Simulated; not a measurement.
# CO3NH5, a composed functional: a self-consistent calculation at fixed positions

Program: an electronic-structure code (development build), plane waves with its own PAW datasets. The system is an isolated atom, molecule or cluster in a periodic box.

## Input

Lengths are in Å, energies in eV and positions fractional. Keys for the starting density, mixing and convergence are left out.

```yaml
crystal:
  lattice:
    - [12.360607, 0.0, 0.0]
    - [0.0, 11.944875, 0.0]
    - [0.0, 0.0, 13.181475]
  atoms:
    - { symbol: C, position: [0.460884477, 0.553844863, 0.49617066] }
    - { symbol: O, position: [0.460495945, 0.443305981, 0.502816319] }
    - { symbol: O, position: [0.430960858, 0.594886967, 0.596149888] }
    - { symbol: O, position: [0.54690606, 0.60060138, 0.456095149] }
    - { symbol: "N", position: [0.464833316, 0.39939862, 0.396542976] }
    - { symbol: H, position: [0.388835819, 0.586133698, 0.454179748] }
    - { symbol: H, position: [0.488340857, 0.577951579, 0.638070361] }
    - { symbol: H, position: [0.61403459, 0.574015499, 0.512977279] }
    - { symbol: H, position: [0.38596541, 0.421536129, 0.367685075] }
    - { symbol: H, position: [0.522943919, 0.432910007, 0.361929639] }
kpoints:
  mp_grid: { grid: [1, 1, 1], shift: [0, 0, 0] }
magnetization:
  spin_polarized: false
scf:
  occupations: { method: fermi_dirac }
hamiltonian:
  pseudopotentials: { kind: paw }
  xc:
    exchange: pbe
    correlation: pbe
    exx: { coeff: 0.44, omega: 0.172 }
basis:
  ecutwfc: 420
```

## Result

- Free energy: -2411.6470 eV per cell, -241.1647 eV per atom (its zero depends on the PAW datasets)
- Valence electrons: 32
- k-points at the start of the run: 1
- Spin: not polarised

Electrons near each atom are the smooth valence density's integral over a sphere (radii in Å: C 1.06, O 0.95, N 1.02, H 0.66). The spheres may overlap, only waves up to 11 Å⁻¹ are summed, and the values aren't ionic charges.

| Atom | Electrons |
|---|---|
| C 1 | 5.64 |
| O 2 | 6.00 |
| O 3 | 6.03 |
| O 4 | 5.98 |
| N 5 | 5.37 |
| H 6 | 0.88 |
| H 7 | 1.19 |
| H 8 | 0.68 |
| H 9 | 0.86 |
| H 10 | 1.13 |

Long-wave Fourier components of the smooth valence density, as its integral over the cell times exp(-iG·r), in electrons:

| h k l | d, Å | Re | Im |
|---|---|---|---|
| 0 0 1 | 13.181 | -28.1 | -2.05 |
| 1 0 0 | 12.361 | -29.4 | -4.93 |
| 0 1 0 | 11.945 | -26.7 | 3.62 |
| 1 0 1 | 9.017 | 26.7 | 6.03 |
| 1 0 -1 | 9.017 | 24.9 | 2.02 |
| 0 1 1 | 8.851 | 20.2 | -1.93 |
| 0 1 -1 | 8.851 | 26.9 | -5.08 |
| 1 1 0 | 8.589 | 24.0 | 1.17 |
| 1 -1 0 | 8.589 | 25.1 | 7.32 |
| 1 1 1 | 7.196 | -18.7 | -0.51 |
| 1 1 -1 | 7.196 | -23.4 | -0.52 |
| 1 -1 1 | 7.196 | -26.0 | -9.57 |
| 1 -1 -1 | 7.196 | -18.4 | -3.43 |
| 0 0 2 | 6.591 | 18.5 | 3.26 |

This state isn't known to be the ground state.
